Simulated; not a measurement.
# PbCsBr3, a composed functional: a self-consistent calculation at fixed positions

Program: an electronic-structure code (development build), plane waves with its own PAW datasets. The cell matches entry 1530681 of the Crystallography Open Database, at 1.016 times its volume per atom.

## Input

Lengths are in Å, energies in eV and positions fractional. Keys for the starting density, mixing and convergence are left out.

```yaml
crystal:
  lattice:
    - [5.63550442, 0.0, 0.0]
    - [0.0, 5.63550442, 0.0]
    - [0.0, 0.0, 5.63550442]
  atoms:
    - { symbol: Pb, position: [0.5, 0.5, 0.5] }
    - { symbol: Cs, position: [0.0, 0.0, 0.0] }
    - { symbol: Br, position: [0.0, 0.5, 0.5] }
    - { symbol: Br, position: [0.5, 0.0, 0.5] }
    - { symbol: Br, position: [0.5, 0.5, 0.0] }
kpoints:
  mp_grid: { grid: [3, 3, 3], shift: [0.0, 0.0, 0.0] }
magnetization:
  spin_polarized: false
scf:
  occupations: { method: gaussian, width: 0.2204 }
  lower_state_search: "off"
hamiltonian:
  pseudopotentials: { kind: paw }
  xc: { exchange: { slater: 0.63, rpw86: 0.37 }, correlation: pbe }
basis:
  ecutwfc: 420
```

## Result

- Free energy: -25381.7284 eV per cell, -5076.3457 eV per atom (its zero depends on the PAW datasets)
- Energy extrapolated to zero smearing: -25381.7284 eV per cell
- Valence electrons: 44
- k-points at the start of the run: 4
- Spin: not polarised

Electrons near each atom are the smooth valence density's integral over a sphere (radii in Å: Pb 1.40, Cs 1.40, Br 1.40). The spheres may overlap, only waves up to 11 Å⁻¹ are summed, and the values aren't ionic charges.

| Atom | Electrons |
|---|---|
| Pb 1 | 12.00 |
| Cs 2 | 6.64 |
| Br 3 | 6.07 |
| Br 4 | 6.07 |
| Br 5 | 6.07 |

Long-wave Fourier components of the smooth valence density, as its integral over the cell times exp(-iG·r), in electrons:

| h k l | d, Å | Re | Im |
|---|---|---|---|
| 0 0 1 | 5.636 | -10.5 | 0.00 |
| 0 1 0 | 5.636 | -10.5 | 0.00 |
| 1 0 0 | 5.636 | -10.5 | 0.00 |
| 0 1 1 | 3.985 | 9.73 | 0.00 |
| 0 1 -1 | 3.985 | 9.73 | 0.00 |
| 1 0 1 | 3.985 | 9.73 | 0.00 |
| 1 0 -1 | 3.985 | 9.73 | 0.00 |
| 1 1 0 | 3.985 | 9.73 | 0.00 |
| 1 -1 0 | 3.985 | 9.73 | 0.00 |
| 1 1 1 | 3.254 | 5.25 | 0.00 |
| 1 1 -1 | 3.254 | 5.25 | 0.00 |
| 1 -1 1 | 3.254 | 5.25 | 0.00 |
| 1 -1 -1 | 3.254 | 5.25 | 0.00 |
| 0 0 2 | 2.818 | 17.1 | 0.00 |

This state isn't known to be the ground state.
